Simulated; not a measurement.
# Na2Mn2Cl6, LDA: a self-consistent calculation at fixed positions

Program: an electronic-structure code (development build), plane waves with its own PAW datasets. The cell is strained, with displaced atoms. It was generated, and needn't be a real material.

## Input

Lengths are in Å, energies in eV and positions fractional. Keys for the starting density, mixing and convergence are left out.

```yaml
crystal:
  lattice:
    - [6.672734, 0.018514, 0.030794]
    - [-3.320334, 5.813188, -0.06744]
    - [-3.302014, 1.874947, 6.311138]
  atoms:
    - { symbol: Na, position: [0.146556, 0.86033, 0.442446] }
    - { symbol: Na, position: [0.859731, 0.149183, 0.56537] }
    - { symbol: Mn, position: [0.338051, 0.655658, 0.016335] }
    - { symbol: Mn, position: [0.65516, 0.348616, 0.966407] }
    - { symbol: Cl, position: [0.453888, 0.91788, 0.229069] }
    - { symbol: Cl, position: [0.056406, 0.275875, 0.229653] }
    - { symbol: Cl, position: [0.706483, 0.550264, 0.234204] }
    - { symbol: Cl, position: [0.532256, 0.049853, 0.759615] }
    - { symbol: Cl, position: [0.925986, 0.713011, 0.761645] }
    - { symbol: Cl, position: [0.308584, 0.451823, 0.780298] }
kpoints:
  mp_grid: { grid: [3, 3, 3], shift: [0.0, 0.0, 0.5] }
magnetization:
  spin_polarized: false
scf:
  occupations: { method: fermi_dirac, width: 0.0809 }
  lower_state_search: "off"
hamiltonian:
  pseudopotentials: { kind: paw }
  xc: lda
basis:
  ecutwfc: 420
```

## Result

- Free energy: -16886.3975 eV per cell, -1688.6398 eV per atom (its zero depends on the PAW datasets)
- Energy extrapolated to zero smearing: -16886.1855 eV per cell
- Valence electrons: 90
- k-points at the start of the run: 14
- Spin: not polarised

Electrons near each atom are the smooth valence density's integral over a sphere (radii in Å: Na 1.40, Mn 1.40, Cl 1.28). The spheres may overlap, only waves up to 11 Å⁻¹ are summed, and the values aren't ionic charges.

| Atom | Electrons |
|---|---|
| Na 1 | 8.23 |
| Na 2 | 8.21 |
| Mn 3 | 14.02 |
| Mn 4 | 14.00 |
| Cl 5 | 6.14 |
| Cl 6 | 6.14 |
| Cl 7 | 6.13 |
| Cl 8 | 6.15 |
| Cl 9 | 6.14 |
| Cl 10 | 6.17 |

Long-wave Fourier components of the smooth valence density, as its integral over the cell times exp(-iG·r), in electrons:

| h k l | d, Å | Re | Im |
|---|---|---|---|
| 0 0 1 | 6.343 | 15.8 | 1.76 |
| 0 1 0 | 5.595 | -7.97 | 0.99 |
| 1 0 0 | 5.550 | -8.72 | -0.23 |
| 1 -1 -1 | 5.500 | -8.20 | 1.00 |
| 1 -1 0 | 4.974 | -15.3 | 0.02 |
| 1 0 -1 | 4.956 | -18.4 | 0.52 |
| 0 1 1 | 4.927 | -19.0 | -0.25 |
| 0 1 -1 | 3.716 | -26.4 | 0.87 |
| 1 0 1 | 3.678 | -25.4 | -1.83 |
| 1 -1 -2 | 3.642 | -24.9 | -0.72 |
| 1 1 0 | 3.363 | 25.0 | -1.87 |
| 1 -2 -1 | 3.347 | 24.2 | 1.73 |
| 2 -1 -1 | 3.336 | 24.1 | 0.21 |
| 1 -1 1 | 3.203 | -4.23 | 0.41 |

This state isn't known to be the ground state.
